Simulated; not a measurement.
# SmCd, PBE: a self-consistent calculation at fixed positions

Program: an electronic-structure code (development build), plane waves with its own PAW datasets. The cell matches entry 1524567 of the Crystallography Open Database, at 1.004 times its volume per atom.

## Input

Lengths are in Å, energies in eV and positions fractional. Keys for the starting density, mixing and convergence are left out.

```yaml
crystal:
  lattice:
    - [3.776025, 0.0, 0.0]
    - [0.0, 3.776025, 0.0]
    - [0.0, 0.0, 3.776025]
  atoms:
    - { symbol: Sm, position: [0.5, 0.5, 0.5] }
    - { symbol: Cd, position: [0.0, 0.0, 0.0] }
kpoints:
  mp_grid: { grid: [5, 5, 5], shift: [0.5, 0.5, 0.5] }
magnetization:
  spin_polarized: false
scf:
  occupations: { method: gaussian, width: 0.0142 }
  lower_state_search: "off"
hamiltonian:
  pseudopotentials: { kind: paw }
  xc: pbe
basis:
  ecutwfc: 420
```

## Result

- Free energy: -16494.6265 eV per cell, -8247.3132 eV per atom (its zero depends on the PAW datasets)
- Energy extrapolated to zero smearing: -16494.6222 eV per cell
- Valence electrons: 36
- k-points at the start of the run: 10
- Spin: not polarised

Electrons near each atom are the smooth valence density's integral over a sphere (radii in Å: Sm 1.40, Cd 1.40). The spheres may overlap, only waves up to 11 Å⁻¹ are summed, and the values aren't ionic charges.

| Atom | Electrons |
|---|---|
| Sm 1 | 13.69 |
| Cd 2 | 18.84 |

Long-wave Fourier components of the smooth valence density, as its integral over the cell times exp(-iG·r), in electrons:

| h k l | d, Å | Re | Im |
|---|---|---|---|
| 0 0 1 | 3.776 | 4.93 | 0.00 |
| 0 1 0 | 3.776 | 4.93 | 0.00 |
| 1 0 0 | 3.776 | 4.93 | 0.00 |
| 0 1 1 | 2.670 | 20.0 | 0.00 |
| 0 1 -1 | 2.670 | 20.0 | 0.00 |
| 1 0 1 | 2.670 | 20.0 | 0.00 |
| 1 0 -1 | 2.670 | 20.0 | 0.00 |
| 1 1 0 | 2.670 | 20.0 | 0.00 |
| 1 -1 0 | 2.670 | 20.0 | 0.00 |
| 1 1 1 | 2.180 | 4.13 | 0.00 |
| 1 1 -1 | 2.180 | 4.13 | 0.00 |
| 1 -1 1 | 2.180 | 4.13 | 0.00 |
| 1 -1 -1 | 2.180 | 4.13 | 0.00 |
| 0 0 2 | 1.888 | 13.1 | 0.00 |

A later search on this cell and these settings reached a state 37 meV per atom lower, so the state above isn't the ground state.
